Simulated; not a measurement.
# Rh4La2, PBE: a self-consistent calculation at fixed positions

Program: an electronic-structure code (development build), plane waves with its own PAW datasets. The cell is a slab in vacuum. It was generated, and needn't be a real material.

## Input

Lengths are in Å, energies in eV and positions fractional. Keys for the starting density, mixing and convergence are left out.

```yaml
crystal:
  lattice:
    - [5.537544, 0.0, 0.0]
    - [2.693114, 4.668449, 0.0]
    - [0.0, 0.0, 19.84955436]
  atoms:
    - { symbol: Rh, position: [0.693175, 0.723355, 0.4282212] }
    - { symbol: Rh, position: [0.693012, 0.20662, 0.43682505] }
    - { symbol: Rh, position: [0.177204, 0.708467, 0.42955241] }
    - { symbol: Rh, position: [0.842987, 0.887099, 0.54340207] }
    - { symbol: La, position: [0.196892, 0.207831, 0.51949538] }
    - { symbol: La, position: [0.494038, 0.548844, 0.5717788] }
kpoints:
  mp_grid: { grid: [4, 4, 1], shift: [0.0, 0.0, 0.0] }
magnetization:
  spin_polarized: true
scf:
  occupations: { method: fermi_dirac }
hamiltonian:
  pseudopotentials: { kind: paw }
  xc: pbe
efield:
  axis: 3
  dipole_correction: true
basis:
  ecutwfc: 420
```

## Result

- Free energy: -38109.5716 eV per cell, -6351.5953 eV per atom (its zero depends on the PAW datasets)
- Energy extrapolated to zero smearing: -38109.4225 eV per cell
- Valence electrons: 90
- k-points at the start of the run: 10
- Spin: collinear, with every site's spin moment under 0.01 μB

Electrons near each atom are the smooth valence density's integral over a sphere (radii in Å: Rh 1.40, La 1.40). The spheres may overlap, only waves up to 11 Å⁻¹ are summed, and the values aren't ionic charges.

| Atom | Electrons |
|---|---|
| Rh 1 | 16.05 |
| Rh 2 | 16.13 |
| Rh 3 | 16.05 |
| Rh 4 | 16.16 |
| La 5 | 8.28 |
| La 6 | 8.27 |

Long-wave Fourier components of the smooth valence density, as the integral over the cell of the density times exp(-iG·r), in electrons:

| h k l | d, Å | Re | Im |
|---|---|---|---|
| 0 0 1 | 19.850 | -82.3 | -10.6 |
| 0 0 2 | 9.925 | 61.3 | 18.4 |
| 0 0 3 | 6.617 | -33.3 | -21.3 |
| 0 0 4 | 4.962 | 5.31 | 18.7 |
| 1 0 0 | 4.797 | -0.47 | 18.6 |
| 1 1 0 | 4.729 | 8.79 | 18.7 |
| 0 1 0 | 4.668 | 3.83 | 18.2 |
| 1 0 1 | 4.662 | 2.83 | -16.1 |
| 1 0 -1 | 4.662 | -3.18 | -17.8 |
| 1 1 1 | 4.600 | -6.09 | -19.3 |
| 1 1 -1 | 4.600 | -8.97 | -15.5 |
| 0 1 1 | 4.545 | -0.41 | -14.6 |
| 0 1 -1 | 4.545 | -8.15 | -17.5 |
| 1 0 2 | 4.319 | -3.30 | 10.7 |

This state isn't known to be the ground state.
